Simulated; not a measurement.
# P4Os4Zr4, r2SCAN: a self-consistent calculation at fixed positions

Program: an electronic-structure code (development build), plane waves with its own PAW datasets. The cell is a known structure type with other elements put in, at an estimated volume. It was generated, and needn't be a real material.

## Input

Lengths are in Å, energies in eV and positions fractional. Keys for the starting density, mixing and convergence are left out.

```yaml
crystal:
  lattice:
    - [6.705768, 0.0, 0.0]
    - [0.0, 3.477093, 0.0]
    - [0.0, 0.0, 8.118671]
  atoms:
    - { symbol: P, position: [0.2622, 0.25, 0.6426] }
    - { symbol: P, position: [0.2378, 0.75, 0.1426] }
    - { symbol: P, position: [0.7622, 0.25, 0.8574] }
    - { symbol: P, position: [0.7378, 0.75, 0.3574] }
    - { symbol: Os, position: [0.13994, 0.25, 0.93965] }
    - { symbol: Os, position: [0.36006, 0.75, 0.43965] }
    - { symbol: Os, position: [0.63994, 0.25, 0.56035] }
    - { symbol: Os, position: [0.86006, 0.75, 0.06035] }
    - { symbol: Zr, position: [0.0332, 0.25, 0.33141] }
    - { symbol: Zr, position: [0.4668, 0.75, 0.83141] }
    - { symbol: Zr, position: [0.5332, 0.25, 0.16859] }
    - { symbol: Zr, position: [0.9668, 0.75, 0.66859] }
kpoints:
  mp_grid: { grid: [3, 5, 3], shift: [0.0, 0.5, 0.5] }
magnetization:
  spin_polarized: false
scf:
  occupations: { method: fermi_dirac }
  lower_state_search: "off"
hamiltonian:
  pseudopotentials: { kind: paw }
  xc: r2scan
basis:
  ecutwfc: 500
```

## Result

- Free energy: -65416.5838 eV per cell, -5451.3820 eV per atom (its zero depends on the PAW datasets)
- Energy extrapolated to zero smearing: -65416.4423 eV per cell
- Valence electrons: 132
- k-points at the start of the run: 12
- Spin: not polarised

Electrons near each atom are the smooth valence density's integral over a sphere (radii in Å: P 1.39, Os 1.40, Zr 1.40). The spheres may overlap, only waves up to 11 Å⁻¹ are summed, and the values aren't ionic charges.

| Atom | Electrons |
|---|---|
| P 1 | 5.13 |
| P 2 | 5.13 |
| P 3 | 5.13 |
| P 4 | 5.13 |
| Os 5 | 15.04 |
| Os 6 | 15.04 |
| Os 7 | 15.04 |
| Os 8 | 15.04 |
| Zr 9 | 10.16 |
| Zr 10 | 10.16 |
| Zr 11 | 10.16 |
| Zr 12 | 10.16 |

Long-wave Fourier components of the smooth valence density, as its integral over the cell times exp(-iG·r), in electrons:

| h k l | d, Å | Re | Im |
|---|---|---|---|
| 1 0 1 | 5.170 | 14.1 | 0.00 |
| 1 0 -1 | 5.170 | 14.1 | 0.00 |
| 0 0 2 | 4.059 | 14.8 | 0.00 |
| 1 0 2 | 3.473 | 18.1 | 0.00 |
| 1 0 -2 | 3.473 | -18.1 | 0.00 |
| 2 0 0 | 3.353 | 8.12 | 0.00 |
| 0 1 1 | 3.196 | -1.43 | 0.00 |
| 0 1 -1 | 3.196 | 1.43 | 0.00 |
| 2 0 1 | 3.099 | 4.24 | 0.00 |
| 2 0 -1 | 3.099 | -4.24 | 0.00 |
| 1 1 1 | 2.885 | -18.8 | 0.00 |
| 1 1 -1 | 2.885 | -18.8 | 0.00 |
| 1 -1 1 | 2.885 | 18.8 | 0.00 |
| 1 -1 -1 | 2.885 | 18.8 | 0.00 |

This state isn't known to be the ground state.
